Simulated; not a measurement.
# Ag3IS, PBE with spin-orbit coupling: a self-consistent calculation at fixed positions

Program: an electronic-structure code (development build), plane waves with its own PAW datasets. The cell is strained, with displaced atoms. It was generated, and needn't be a real material.

## Input

Lengths are in Å, energies in eV and positions fractional. Keys for the starting density, mixing and convergence are left out.

```yaml
crystal:
  lattice:
    - [4.898816, -0.005004, 0.004082]
    - [-0.005004, 4.889886, -0.001566]
    - [0.004082, -0.001566, 4.884134]
  atoms:
    - { symbol: Ag, position: [0.553299, 0.380106, 0.000843] }
    - { symbol: Ag, position: [0.999989, 0.449981, 0.383407] }
    - { symbol: Ag, position: [0.410695, 0.995748, 0.508017] }
    - { symbol: I, position: [0.002869, 0.995871, 0.025793] }
    - { symbol: S, position: [0.527216, 0.530946, 0.569876] }
kpoints:
  mp_grid: { grid: [4, 4, 4], shift: [0.0, 0.5, 0.0] }
magnetization:
  noncollinear: true
  spin_orbit: true
scf:
  occupations: { method: fermi_dirac }
hamiltonian:
  pseudopotentials: { kind: paw_fr }
  xc: pbe
basis:
  ecutwfc: 420
```

## Result

- Free energy: -31196.7229 eV per cell, -6239.3446 eV per atom (its zero depends on the PAW datasets)
- Energy extrapolated to zero smearing: -31196.7221 eV per cell
- Valence electrons: 80
- k-points at the start of the run: 32
- Spin: spinor wavefunctions, with every site's spin moment under 0.01 μB

Electrons near each atom are the smooth valence density's integral over a sphere (radii in Å: Ag 1.40, I 1.40, S 1.32). The spheres may overlap, only waves up to 11 Å⁻¹ are summed, and the values aren't ionic charges.

| Atom | Electrons |
|---|---|
| Ag 1 | 18.12 |
| Ag 2 | 17.99 |
| Ag 3 | 18.01 |
| I 4 | 15.08 |
| S 5 | 5.50 |

Long-wave Fourier components of the smooth valence density, as its integral over the cell times exp(-iG·r), in electrons:

| h k l | d, Å | Re | Im |
|---|---|---|---|
| 1 0 0 | 4.899 | -3.40 | -2.74 |
| 0 1 0 | 4.890 | -1.62 | -14.3 |
| 0 0 1 | 4.884 | -2.44 | -10.3 |
| 1 -1 0 | 3.464 | -4.12 | -15.4 |
| 1 0 1 | 3.462 | 2.51 | -1.79 |
| 1 1 0 | 3.457 | 2.27 | -7.44 |
| 0 1 -1 | 3.457 | 3.02 | -13.3 |
| 1 0 -1 | 3.456 | 2.23 | 24.2 |
| 0 1 1 | 3.454 | -3.25 | -0.56 |
| 1 -1 1 | 2.828 | 34.5 | -1.20 |
| 1 -1 -1 | 2.824 | 29.2 | -14.4 |
| 1 1 1 | 2.823 | 35.2 | 21.7 |
| 1 1 -1 | 2.821 | 38.8 | 8.67 |
| 2 0 0 | 2.449 | 33.4 | 2.16 |

This state isn't known to be the ground state.
